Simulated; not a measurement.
# RhNaH3, BLYP: a self-consistent calculation at fixed positions

Program: an electronic-structure code (development build), plane waves with its own PAW datasets. The cell is a known structure type with other elements put in, at an estimated volume. It was generated, and needn't be a real material.

## Input

Lengths are in Å, energies in eV and positions fractional. Keys for the starting density, mixing and convergence are left out.

```yaml
crystal:
  lattice:
    - [3.486474, 0.0, 0.0]
    - [0.0, 3.486474, 0.0]
    - [0.0, 0.0, 3.486474]
  atoms:
    - { symbol: Rh, position: [0.0, 0.0, 0.0] }
    - { symbol: Na, position: [0.5, 0.5, 0.5] }
    - { symbol: H, position: [0.5, 0.0, 0.0] }
    - { symbol: H, position: [0.0, 0.5, 0.0] }
    - { symbol: H, position: [0.0, 0.0, 0.5] }
kpoints:
  mp_grid: { grid: [5, 5, 5], shift: [0.5, 0.5, 0.5] }
magnetization:
  spin_polarized: false
scf:
  occupations: { method: fermi_dirac }
  lower_state_search: "off"
hamiltonian:
  pseudopotentials: { kind: paw }
  xc: blyp
basis:
  ecutwfc: 420
```

## Result

- Free energy: -7955.7301 eV per cell, -1591.1460 eV per atom (its zero depends on the PAW datasets)
- Energy extrapolated to zero smearing: -7955.7280 eV per cell
- Valence electrons: 29
- k-points at the start of the run: 10
- Spin: not polarised

Electrons near each atom are the smooth valence density's integral over a sphere (radii in Å: Rh 1.40, Na 1.40, H 0.66). The spheres may overlap, only waves up to 11 Å⁻¹ are summed, and the values aren't ionic charges.

| Atom | Electrons |
|---|---|
| Rh 1 | 16.61 |
| Na 2 | 8.43 |
| H 3 | 0.73 |
| H 4 | 0.73 |
| H 5 | 0.73 |

Long-wave Fourier components of the smooth valence density, as its integral over the cell times exp(-iG·r), in electrons:

| h k l | d, Å | Re | Im |
|---|---|---|---|
| 0 0 1 | 3.486 | 5.68 | 0.00 |
| 0 1 0 | 3.486 | 5.68 | 0.00 |
| 1 0 0 | 3.486 | 5.68 | 0.00 |
| 0 1 1 | 2.465 | 14.3 | 0.00 |
| 0 1 -1 | 2.465 | 14.3 | 0.00 |
| 1 0 1 | 2.465 | 14.3 | 0.00 |
| 1 0 -1 | 2.465 | 14.3 | 0.00 |
| 1 1 0 | 2.465 | 14.3 | 0.00 |
| 1 -1 0 | 2.465 | 14.3 | 0.00 |
| 1 1 1 | 2.013 | 0.04 | 0.00 |
| 1 1 -1 | 2.013 | 0.04 | 0.00 |
| 1 -1 1 | 2.013 | 0.04 | 0.00 |
| 1 -1 -1 | 2.013 | 0.04 | 0.00 |
| 0 0 2 | 1.743 | 11.0 | 0.00 |

This state isn't known to be the ground state.
